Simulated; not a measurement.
# K4H4N4, a composed functional: a self-consistent calculation at fixed positions

Program: an electronic-structure code (development build), plane waves with its own PAW datasets. The cell is a known structure type with other elements put in, at an estimated volume. It was generated, and needn't be a real material.

## Input

Lengths are in Å, energies in eV and positions fractional. Keys for the starting density, mixing and convergence are left out.

```yaml
crystal:
  lattice:
    - [5.943951, 0.0, 0.0]
    - [0.0, 3.969347, 0.0]
    - [-2.705258, 0.0, 7.289793]
  atoms:
    - { symbol: K, position: [0.764, 0.257, 0.059] }
    - { symbol: K, position: [0.736, 0.757, 0.441] }
    - { symbol: K, position: [0.236, 0.743, 0.941] }
    - { symbol: K, position: [0.264, 0.243, 0.559] }
    - { symbol: H, position: [0.306, 0.139, 0.237] }
    - { symbol: H, position: [0.194, 0.639, 0.263] }
    - { symbol: H, position: [0.694, 0.861, 0.763] }
    - { symbol: H, position: [0.806, 0.361, 0.737] }
    - { symbol: "N", position: [0.445, 0.264, 0.211] }
    - { symbol: "N", position: [0.055, 0.764, 0.289] }
    - { symbol: "N", position: [0.555, 0.736, 0.789] }
    - { symbol: "N", position: [0.945, 0.236, 0.711] }
kpoints:
  mp_grid: { grid: [3, 5, 3], shift: [0.5, 0.0, 0.0] }
magnetization:
  spin_polarized: false
scf:
  occupations: { method: fermi_dirac }
  lower_state_search: "off"
hamiltonian:
  pseudopotentials: { kind: paw }
  xc: { exchange: r2scan, correlation: pbesol }
basis:
  ecutwfc: 500
```

## Result

- Free energy: -7786.5384 eV per cell, -648.8782 eV per atom (its zero depends on the PAW datasets)
- Energy extrapolated to zero smearing: -7786.2462 eV per cell
- Valence electrons: 60
- k-points at the start of the run: 15
- Spin: not polarised

Electrons near each atom are the smooth valence density's integral over a sphere (radii in Å: K 1.40, H 0.66, N 1.02). The spheres may overlap, only waves up to 11 Å⁻¹ are summed, and the values aren't ionic charges.

| Atom | Electrons |
|---|---|
| K 1 | 7.91 |
| K 2 | 7.91 |
| K 3 | 7.91 |
| K 4 | 7.91 |
| H 5 | 0.94 |
| H 6 | 0.94 |
| H 7 | 0.94 |
| H 8 | 0.94 |
| N 9 | 4.79 |
| N 10 | 4.79 |
| N 11 | 4.79 |
| N 12 | 4.79 |

Long-wave Fourier components of the smooth valence density, as its integral over the cell times exp(-iG·r), in electrons:

| h k l | d, Å | Re | Im |
|---|---|---|---|
| 1 0 -1 | 5.432 | -3.39 | 0.00 |
| 1 0 1 | 3.831 | -0.91 | 0.00 |
| 0 0 2 | 3.645 | 0.78 | 0.00 |
| 0 1 1 | 3.486 | -1.13 | 0.00 |
| 0 1 -1 | 3.486 | -1.13 | 0.00 |
| 1 1 0 | 3.233 | 0.66 | 0.00 |
| 1 -1 0 | 3.233 | 0.66 | 0.00 |
| 1 1 -1 | 3.205 | 5.20 | 0.00 |
| 1 -1 -1 | 3.205 | -5.20 | 0.00 |
| 2 0 0 | 2.786 | -10.2 | 0.00 |
| 1 1 1 | 2.756 | 27.8 | 0.00 |
| 1 -1 1 | 2.756 | -27.8 | 0.00 |
| 2 0 -2 | 2.716 | -26.7 | 0.00 |
| 0 1 2 | 2.685 | -18.3 | 0.00 |

This state isn't known to be the ground state.
